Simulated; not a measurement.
# Ir2Au2, a composed functional: a self-consistent calculation at fixed positions

Program: an electronic-structure code (development build), plane waves with its own PAW datasets. The cell is a known structure type with other elements put in, at an estimated volume. It was generated, and needn't be a real material.

## Input

Lengths are in Å, energies in eV and positions fractional. Keys for the starting density, mixing and convergence are left out.

```yaml
crystal:
  lattice:
    - [3.69278658, 0.0, 0.0]
    - [0.0, 3.69278658, 0.0]
    - [0.0, 0.0, 4.83771156]
  atoms:
    - { symbol: Ir, position: [0.5, 0.0, 0.3] }
    - { symbol: Ir, position: [0.0, 0.5, 0.7] }
    - { symbol: Au, position: [0.0, 0.0, 0.0] }
    - { symbol: Au, position: [0.5, 0.5, 0.0] }
kpoints:
  mp_grid: { grid: [5, 5, 4], shift: [0.5, 0.5, 0.0] }
magnetization:
  spin_polarized: false
scf:
  occupations: { method: fermi_dirac }
  lower_state_search: "off"
hamiltonian:
  pseudopotentials: { kind: paw }
  xc: { exchange: r2scan, correlation: pbe }
basis:
  ecutwfc: 500
```

## Result

- Free energy: -50206.4986 eV per cell, -12551.6246 eV per atom (its zero depends on the PAW datasets)
- Energy extrapolated to zero smearing: -50206.4543 eV per cell
- Valence electrons: 72
- k-points at the start of the run: 18
- Spin: not polarised

Electrons near each atom are the smooth valence density's integral over a sphere (radii in Å: Ir 1.40, Au 1.40). The spheres may overlap, only waves up to 11 Å⁻¹ are summed, and the values aren't ionic charges.

| Atom | Electrons |
|---|---|
| Ir 1 | 16.46 |
| Ir 2 | 16.46 |
| Au 3 | 18.93 |
| Au 4 | 18.93 |

Long-wave Fourier components of the smooth valence density, as its integral over the cell times exp(-iG·r), in electrons:

| h k l | d, Å | Re | Im |
|---|---|---|---|
| 0 0 1 | 4.838 | 22.6 | 0.00 |
| 0 1 1 | 2.935 | 0.00 | -18.6 |
| 0 1 -1 | 2.935 | 0.00 | 18.6 |
| 1 0 1 | 2.935 | 0.00 | 18.6 |
| 1 0 -1 | 2.935 | 0.00 | -18.6 |
| 1 1 0 | 2.611 | 3.25 | 0.00 |
| 1 -1 0 | 2.611 | 3.25 | 0.00 |
| 0 0 2 | 2.419 | 5.88 | 0.00 |
| 1 1 1 | 2.298 | 21.8 | 0.00 |
| 1 1 -1 | 2.298 | 21.8 | 0.00 |
| 1 -1 1 | 2.298 | 21.8 | 0.00 |
| 1 -1 -1 | 2.298 | 21.8 | 0.00 |
| 0 1 2 | 2.023 | 0.00 | 6.65 |
| 0 1 -2 | 2.023 | 0.00 | -6.65 |

This state isn't known to be the ground state.
